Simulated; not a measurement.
# Re3Hf, a composed functional: a self-consistent calculation at fixed positions

Program: an electronic-structure code (development build), plane waves with its own PAW datasets. The cell is a known structure type with other elements put in, at an estimated volume. It was generated, and needn't be a real material.

## Input

Lengths are in Å, energies in eV and positions fractional. Keys for the starting density, mixing and convergence are left out.

```yaml
crystal:
  lattice:
    - [3.933715, 0.0, 0.0]
    - [0.0, 3.933715, 0.0]
    - [0.0, 0.0, 3.933715]
  atoms:
    - { symbol: Re, position: [0.0, 0.5, 0.5] }
    - { symbol: Re, position: [0.5, 0.0, 0.5] }
    - { symbol: Re, position: [0.5, 0.5, 0.0] }
    - { symbol: Hf, position: [0.0, 0.0, 0.0] }
kpoints:
  mp_grid: { grid: [3, 3, 3], shift: [0, 0, 0] }
magnetization:
  spin_polarized: false
scf:
  occupations: { method: fermi_dirac }
hamiltonian:
  pseudopotentials: { kind: paw }
  xc:
    exchange: pbe
    correlation: pbe
    exx: { coeff: 0.23, omega: 0.146 }
basis:
  ecutwfc: 420
```

## Result

The hybrid ran on the mesh above. Its free energy and density were then corrected to a 5×5×5 mesh, by adding the change that a PBE run showed between the two meshes.

- Free energy: -48327.3879 eV per cell, -12081.8470 eV per atom (its zero depends on the PAW datasets)
- Valence electrons: 71
- k-points at the start of the run: 4
- Spin: not polarised

Electrons near each atom are the smooth valence density's integral over a sphere (radii in Å: Re 1.40, Hf 1.40). The spheres may overlap, only waves up to 11 Å⁻¹ are summed, and the values aren't ionic charges.

| Atom | Electrons |
|---|---|
| Re 1 | 13.94 |
| Re 2 | 13.94 |
| Re 3 | 13.94 |
| Hf 4 | 24.62 |

Long-wave Fourier components of the smooth valence density, as its integral over the cell times exp(-iG·r), in electrons:

| h k l | d, Å | Re | Im |
|---|---|---|---|
| 0 0 1 | 3.934 | 9.88 | 0.00 |
| 0 1 0 | 3.934 | 9.88 | 0.00 |
| 1 0 0 | 3.934 | 9.88 | 0.00 |
| 0 1 1 | 2.782 | 9.00 | 0.00 |
| 0 1 -1 | 2.782 | 9.00 | 0.00 |
| 1 0 1 | 2.782 | 9.00 | 0.00 |
| 1 0 -1 | 2.782 | 9.00 | 0.00 |
| 1 1 0 | 2.782 | 9.00 | 0.00 |
| 1 -1 0 | 2.782 | 9.00 | 0.00 |
| 1 1 1 | 2.271 | 30.8 | 0.00 |
| 1 1 -1 | 2.271 | 30.8 | 0.00 |
| 1 -1 1 | 2.271 | 30.8 | 0.00 |
| 1 -1 -1 | 2.271 | 30.8 | 0.00 |
| 0 0 2 | 1.967 | 24.7 | 0.00 |

This state isn't known to be the ground state.
